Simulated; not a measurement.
# Cd2Cl2O4H2Sn2Pt4, r2SCAN: a self-consistent calculation at fixed positions

Program: an electronic-structure code (development build), plane waves with its own PAW datasets. The cell is a stack of two films. It was generated, and needn't be a real material.

## Input

Lengths are in Å, energies in eV and positions fractional. Keys for the starting density, mixing and convergence are left out.

```yaml
crystal:
  lattice:
    - [4.057609, 0.05908, -0.023227]
    - [1.977638, -3.39603, 0.031189]
    - [-0.114643, -0.243949, 19.706887]
  atoms:
    - { symbol: Cd, position: [0.717425, 0.313152, 0.362951] }
    - { symbol: Cd, position: [0.014086, 0.680104, 0.133643] }
    - { symbol: Cl, position: [0.698208, 0.36462, 0.055525] }
    - { symbol: Cl, position: [0.017244, 0.693542, 0.287246] }
    - { symbol: O, position: [0.348596, 0.003085, 0.412068] }
    - { symbol: O, position: [0.384349, 0.99119, 0.178599] }
    - { symbol: H, position: [0.344154, 0.040109, 0.365876] }
    - { symbol: H, position: [0.384098, 0.000112, 0.128383] }
    - { symbol: Sn, position: [0.902641, 0.008815, 0.57413] }
    - { symbol: Sn, position: [0.947588, 0.027008, 0.821252] }
    - { symbol: O, position: [0.246322, 0.378083, 0.694261] }
    - { symbol: O, position: [0.603482, 0.637987, 0.937756] }
    - { symbol: Pt, position: [0.261767, 0.324014, 0.864071] }
    - { symbol: Pt, position: [0.599567, 0.675553, 0.624035] }
    - { symbol: Pt, position: [0.281022, 0.328893, 0.542083] }
    - { symbol: Pt, position: [0.618035, 0.629169, 0.779469] }
kpoints:
  mp_grid: { grid: [5, 5, 1], shift: [0.5, 0.0, 0.0] }
magnetization:
  spin_polarized: false
scf:
  occupations: { method: fermi_dirac }
  lower_state_search: "off"
hamiltonian:
  pseudopotentials: { kind: paw }
  xc: r2scan
basis:
  ecutwfc: 500
```

## Result

- Free energy: -83223.7346 eV per cell, -5201.4834 eV per atom (its zero depends on the PAW datasets)
- Energy extrapolated to zero smearing: -83223.6796 eV per cell
- Valence electrons: 180
- k-points at the start of the run: 13
- Spin: not polarised

Electrons near each atom are the smooth valence density's integral over a sphere (radii in Å: Cd 1.40, Cl 1.28, O 0.95, H 0.66, Sn 1.40, Pt 1.40). The spheres may overlap, only waves up to 11 Å⁻¹ are summed, and the values aren't ionic charges.

| Atom | Electrons |
|---|---|
| Cd 1 | 18.46 |
| Cd 2 | 18.46 |
| Cl 3 | 6.15 |
| Cl 4 | 6.19 |
| O 5 | 5.80 |
| O 6 | 5.74 |
| H 7 | 1.23 |
| H 8 | 1.04 |
| Sn 9 | 13.11 |
| Sn 10 | 13.19 |
| O 11 | 5.33 |
| O 12 | 5.27 |
| Pt 13 | 17.17 |
| Pt 14 | 17.13 |
| Pt 15 | 17.39 |
| Pt 16 | 17.28 |

Long-wave Fourier components of the smooth valence density, as its integral over the cell times exp(-iG·r), in electrons:

| h k l | d, Å | Re | Im |
|---|---|---|---|
| 0 0 1 | 19.701 | -14.9 | 25.8 |
| 0 0 2 | 9.851 | -10.9 | -3.32 |
| 0 0 3 | 6.567 | -26.2 | 3.71 |
| 0 0 4 | 4.925 | -49.5 | -39.2 |
| 0 0 5 | 3.940 | 21.4 | 28.5 |
| 1 0 0 | 3.535 | -2.79 | 5.91 |
| 1 0 -1 | 3.493 | 8.10 | 10.9 |
| 1 0 1 | 3.466 | 13.6 | -17.5 |
| 1 1 0 | 3.446 | -3.31 | -0.19 |
| 0 1 0 | 3.424 | -18.7 | -3.07 |
| 1 1 1 | 3.396 | 8.60 | -1.30 |
| 1 1 -1 | 3.393 | -20.2 | 9.19 |
| 0 1 1 | 3.387 | -5.56 | 8.63 |
| 0 1 -1 | 3.359 | -6.59 | 21.9 |

This state isn't known to be the ground state.
